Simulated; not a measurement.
# Mg2Rh2Cl2, PBE: a self-consistent calculation at fixed positions

Program: an electronic-structure code (development build), plane waves with its own PAW datasets. The cell is a known structure type with other elements put in, at an estimated volume. It was generated, and needn't be a real material.

## Input

Lengths are in Å, energies in eV and positions fractional. Keys for the starting density, mixing and convergence are left out.

```yaml
crystal:
  lattice:
    - [3.834279, 0.0, 0.0]
    - [0.0, 3.834279, 0.0]
    - [0.0, 0.0, 6.626365]
  atoms:
    - { symbol: Mg, position: [0.0, 0.0, 0.0] }
    - { symbol: Mg, position: [0.5, 0.5, 0.0] }
    - { symbol: Rh, position: [0.0, 0.5, 0.75] }
    - { symbol: Rh, position: [0.5, 0.0, 0.25] }
    - { symbol: Cl, position: [0.0, 0.5, 0.357] }
    - { symbol: Cl, position: [0.5, 0.0, 0.643] }
kpoints:
  mp_grid: { grid: [5, 5, 3], shift: [0.5, 0.5, 0.5] }
magnetization:
  spin_polarized: false
scf:
  occupations: { method: fermi_dirac }
  lower_state_search: "off"
hamiltonian:
  pseudopotentials: { kind: paw }
  xc: pbe
basis:
  ecutwfc: 420
```

## Result

- Free energy: -18811.6356 eV per cell, -3135.2726 eV per atom (its zero depends on the PAW datasets)
- Energy extrapolated to zero smearing: -18811.5723 eV per cell
- Valence electrons: 68
- k-points at the start of the run: 12
- Spin: not polarised

Electrons near each atom are the smooth valence density's integral over a sphere (radii in Å: Mg 1.40, Rh 1.40, Cl 1.28). The spheres may overlap, only waves up to 11 Å⁻¹ are summed, and the values aren't ionic charges.

| Atom | Electrons |
|---|---|
| Mg 1 | 9.48 |
| Mg 2 | 9.48 |
| Rh 3 | 16.23 |
| Rh 4 | 16.23 |
| Cl 5 | 6.19 |
| Cl 6 | 6.19 |

Long-wave Fourier components of the smooth valence density, as its integral over the cell times exp(-iG·r), in electrons:

| h k l | d, Å | Re | Im |
|---|---|---|---|
| 0 0 1 | 6.626 | 10.8 | 0.00 |
| 0 1 1 | 3.319 | 0.00 | -17.1 |
| 0 1 -1 | 3.319 | 0.00 | 17.1 |
| 1 0 1 | 3.319 | 0.00 | 17.1 |
| 1 0 -1 | 3.319 | 0.00 | -17.1 |
| 0 0 2 | 3.313 | -9.96 | 0.00 |
| 1 1 0 | 2.711 | -12.1 | 0.00 |
| 1 -1 0 | 2.711 | -12.1 | 0.00 |
| 1 1 1 | 2.509 | 16.0 | 0.00 |
| 1 1 -1 | 2.509 | 16.0 | 0.00 |
| 1 -1 1 | 2.509 | 16.0 | 0.00 |
| 1 -1 -1 | 2.509 | 16.0 | 0.00 |
| 0 1 2 | 2.507 | 0.00 | -5.22 |
| 0 1 -2 | 2.507 | 0.00 | 5.22 |

This state isn't known to be the ground state.
